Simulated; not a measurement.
# Th2Se6Mn2, r2SCAN: a self-consistent calculation at fixed positions

Program: an electronic-structure code (development build), plane waves with its own PAW datasets. The cell is strained, with displaced atoms. It was generated, and needn't be a real material.

## Input

Lengths are in Å, energies in eV and positions fractional. Keys for the starting density, mixing and convergence are left out.

```yaml
crystal:
  lattice:
    - [4.056039, 0.003422, -0.001954]
    - [2.022587, -6.427643, 0.001341]
    - [0.004503, 0.003366, -9.324233]
  atoms:
    - { symbol: Th, position: [0.760376, 0.495929, 0.750024] }
    - { symbol: Th, position: [0.264067, 0.488509, 0.255785] }
    - { symbol: Se, position: [0.068687, 0.835026, 0.755212] }
    - { symbol: Se, position: [0.905755, 0.168963, 0.242552] }
    - { symbol: Mn, position: [0.978812, 0.015081, 0.997903] }
    - { symbol: Mn, position: [0.01817, 0.007617, 0.505347] }
    - { symbol: Se, position: [0.332296, 0.299071, 0.945787] }
    - { symbol: Se, position: [0.598684, 0.7437, 0.434164] }
    - { symbol: Se, position: [0.647284, 0.716518, 0.055765] }
    - { symbol: Se, position: [0.345216, 0.292672, 0.543018] }
kpoints:
  mp_grid: { grid: [5, 3, 2], shift: [0.0, 0.5, 0.5] }
magnetization:
  spin_polarized: false
scf:
  occupations: { method: fermi_dirac }
  lower_state_search: "off"
hamiltonian:
  pseudopotentials: { kind: paw }
  xc: r2scan
basis:
  ecutwfc: 500
```

## Result

- Free energy: -67175.1279 eV per cell, -6717.5128 eV per atom (its zero depends on the PAW datasets)
- Energy extrapolated to zero smearing: -67174.9271 eV per cell
- Valence electrons: 150
- k-points at the start of the run: 15
- Spin: not polarised

Electrons near each atom are the smooth valence density's integral over a sphere (radii in Å: Th 1.40, Se 1.40, Mn 1.40). The spheres may overlap, only waves up to 11 Å⁻¹ are summed, and the values aren't ionic charges.

| Atom | Electrons |
|---|---|
| Th 1 | 8.41 |
| Th 2 | 8.45 |
| Se 3 | 15.14 |
| Se 4 | 15.20 |
| Mn 5 | 14.07 |
| Mn 6 | 14.07 |
| Se 7 | 15.12 |
| Se 8 | 15.09 |
| Se 9 | 15.05 |
| Se 10 | 15.13 |

Long-wave Fourier components of the smooth valence density, as its integral over the cell times exp(-iG·r), in electrons:

| h k l | d, Å | Re | Im |
|---|---|---|---|
| 0 0 1 | 9.324 | 0.90 | -1.53 |
| 0 1 0 | 6.429 | 12.0 | -2.08 |
| 0 1 -1 | 5.295 | 4.36 | -0.02 |
| 0 1 1 | 5.291 | -8.13 | -0.54 |
| 0 0 2 | 4.662 | 25.6 | 2.41 |
| 1 0 0 | 3.870 | 13.9 | -1.99 |
| 1 1 0 | 3.866 | 12.9 | -1.21 |
| 0 1 -2 | 3.776 | 15.5 | -2.31 |
| 0 1 2 | 3.773 | 12.1 | -3.16 |
| 1 0 1 | 3.576 | 18.0 | 10.5 |
| 1 0 -1 | 3.573 | -10.1 | 0.61 |
| 1 1 1 | 3.572 | -15.4 | 2.16 |
| 1 1 -1 | 3.571 | 14.2 | 2.32 |
| 0 2 0 | 3.215 | -22.4 | 4.93 |

This state isn't known to be the ground state.
